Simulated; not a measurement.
# S2Cl2Gd2, B3LYP: a self-consistent calculation at fixed positions

Program: an electronic-structure code (development build), plane waves with its own PAW datasets. The cell is a known structure type with other elements put in, then strained and with its atoms displaced. It was generated, and needn't be a real material.

## Input

Lengths are in Å, energies in eV and positions fractional. Keys for the starting density, mixing and convergence are left out.

```yaml
crystal:
  lattice:
    - [4.258653, 0.010134, 0.002095]
    - [0.010134, 4.274778, -0.021717]
    - [0.003749, -0.03886, 7.661847]
  atoms:
    - { symbol: S, position: [0.279941, 0.260106, 0.650685] }
    - { symbol: S, position: [0.710006, 0.748828, 0.345596] }
    - { symbol: Cl, position: [0.782174, 0.265338, 0.988949] }
    - { symbol: Cl, position: [0.255139, 0.752112, 0.983928] }
    - { symbol: Gd, position: [0.229814, 0.232029, 0.233673], spin: 7.0 }
    - { symbol: Gd, position: [0.739776, 0.739271, 0.779701], spin: 7.0 }
kpoints:
  mp_grid: { grid: [4, 4, 3], shift: [0, 0, 0] }
magnetization:
  spin_polarized: true
scf:
  occupations: { method: fermi_dirac }
hamiltonian:
  pseudopotentials: { kind: paw }
  xc: b3lyp
basis:
  ecutwfc: 420
```

## Result

- Free energy: -22688.0065 eV per cell, -3781.3344 eV per atom (its zero depends on the PAW datasets)
- Energy extrapolated to zero smearing: -22688.0065 eV per cell
- Valence electrons: 62
- k-points at the start of the run: 26
- Spin: collinear
- Total spin moment of the cell: about 14.0 μB

Electrons near each atom are the smooth valence density's integral over a sphere (radii in Å: S 1.32, Cl 1.28, Gd 1.40). The spheres may overlap, only waves up to 11 Å⁻¹ are summed, and the values aren't ionic charges. The spin moments are the program's own, from other spheres that don't overlap.

| Atom | Electrons | Spin moment, μB |
|---|---|---|
| S 1 | 5.28 | -0.05 |
| S 2 | 5.27 | -0.05 |
| Cl 3 | 6.43 | -0.01 |
| Cl 4 | 6.43 | -0.01 |
| Gd 5 | 15.44 | 6.97 |
| Gd 6 | 15.56 | 6.95 |

Long-wave Fourier components of the smooth valence density, as its integral over the cell times exp(-iG·r), in electrons:

| h k l | d, Å | Re | Im |
|---|---|---|---|
| 0 0 1 | 7.662 | 10.9 | 0.85 |
| 0 1 0 | 4.275 | -0.12 | 0.10 |
| 1 0 0 | 4.259 | -0.20 | -0.06 |
| 0 0 2 | 3.831 | -16.9 | 3.49 |
| 0 1 -1 | 3.749 | 17.7 | 3.48 |
| 1 0 1 | 3.724 | -16.0 | -0.99 |
| 1 0 -1 | 3.721 | 19.4 | 3.10 |
| 0 1 1 | 3.717 | -18.1 | -1.26 |
| 1 1 0 | 3.024 | -18.7 | -5.10 |
| 1 -1 0 | 3.010 | 18.9 | 0.88 |
| 0 1 -2 | 2.867 | 9.87 | 0.64 |
| 1 0 2 | 2.849 | -9.60 | -0.30 |
| 1 0 -2 | 2.847 | 10.2 | 0.82 |
| 0 1 2 | 2.838 | -11.1 | -0.10 |

This state isn't known to be the ground state.
